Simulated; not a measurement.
# Sr4Br8, PBE: a self-consistent calculation at fixed positions

Program: an electronic-structure code (development build), plane waves with its own PAW datasets. The cell is a known structure type with other elements put in, then strained and with its atoms displaced. It was generated, and needn't be a real material.

## Input

Lengths are in Å, energies in eV and positions fractional. Keys for the starting density, mixing and convergence are left out.

```yaml
crystal:
  lattice:
    - [8.253895, 0.024431, -0.051482]
    - [0.014642, 4.795859, 0.058319]
    - [-0.061752, 0.116716, 9.70322]
  atoms:
    - { symbol: Sr, position: [0.253128, 0.234571, 0.122728] }
    - { symbol: Sr, position: [0.252672, 0.748212, 0.631417] }
    - { symbol: Sr, position: [0.747122, 0.237741, 0.387643] }
    - { symbol: Sr, position: [0.751399, 0.777458, 0.897931] }
    - { symbol: Br, position: [0.15367, 0.232935, 0.435381] }
    - { symbol: Br, position: [0.369338, 0.753914, 0.922741] }
    - { symbol: Br, position: [0.646375, 0.255751, 0.065278] }
    - { symbol: Br, position: [0.864729, 0.751082, 0.554454] }
    - { symbol: Br, position: [0.042235, 0.231865, 0.831454] }
    - { symbol: Br, position: [0.464787, 0.775698, 0.323452] }
    - { symbol: Br, position: [0.525087, 0.26449, 0.664502] }
    - { symbol: Br, position: [0.970862, 0.753619, 0.156678] }
kpoints:
  mp_grid: { grid: [2, 4, 2], shift: [0.5, 0.0, 0.0] }
magnetization:
  spin_polarized: false
scf:
  occupations: { method: fermi_dirac }
  lower_state_search: "off"
hamiltonian:
  pseudopotentials: { kind: paw }
  xc: pbe
basis:
  ecutwfc: 420
```

## Result

- Free energy: -36467.4324 eV per cell, -3038.9527 eV per atom (its zero depends on the PAW datasets)
- Energy extrapolated to zero smearing: -36467.4324 eV per cell
- Valence electrons: 96
- k-points at the start of the run: 8
- Spin: not polarised

Electrons near each atom are the smooth valence density's integral over a sphere (radii in Å: Sr 1.40, Br 1.40). The spheres may overlap, only waves up to 11 Å⁻¹ are summed, and the values aren't ionic charges.

| Atom | Electrons |
|---|---|
| Sr 1 | 7.92 |
| Sr 2 | 7.94 |
| Sr 3 | 7.93 |
| Sr 4 | 7.95 |
| Br 5 | 6.13 |
| Br 6 | 6.15 |
| Br 7 | 6.15 |
| Br 8 | 6.14 |
| Br 9 | 6.08 |
| Br 10 | 6.08 |
| Br 11 | 6.09 |
| Br 12 | 6.10 |

Long-wave Fourier components of the smooth valence density, as its integral over the cell times exp(-iG·r), in electrons:

| h k l | d, Å | Re | Im |
|---|---|---|---|
| 0 0 1 | 9.700 | 0.85 | -0.03 |
| 1 0 0 | 8.253 | -0.86 | -0.97 |
| 1 0 -1 | 6.326 | -3.34 | 0.78 |
| 1 0 1 | 6.247 | -0.40 | 0.67 |
| 0 0 2 | 4.850 | 6.53 | -0.13 |
| 0 1 0 | 4.795 | 3.90 | -0.02 |
| 0 1 1 | 4.340 | -7.69 | 0.48 |
| 0 1 -1 | 4.258 | 8.93 | 2.24 |
| 1 0 -2 | 4.205 | 12.4 | 4.73 |
| 1 0 2 | 4.159 | -9.74 | 3.99 |
| 1 1 0 | 4.157 | 0.20 | 0.55 |
| 1 -1 0 | 4.135 | 1.02 | -0.37 |
| 2 0 0 | 4.127 | -12.0 | 0.59 |
| 1 -1 -1 | 3.842 | 8.57 | 0.60 |

This state isn't known to be the ground state.
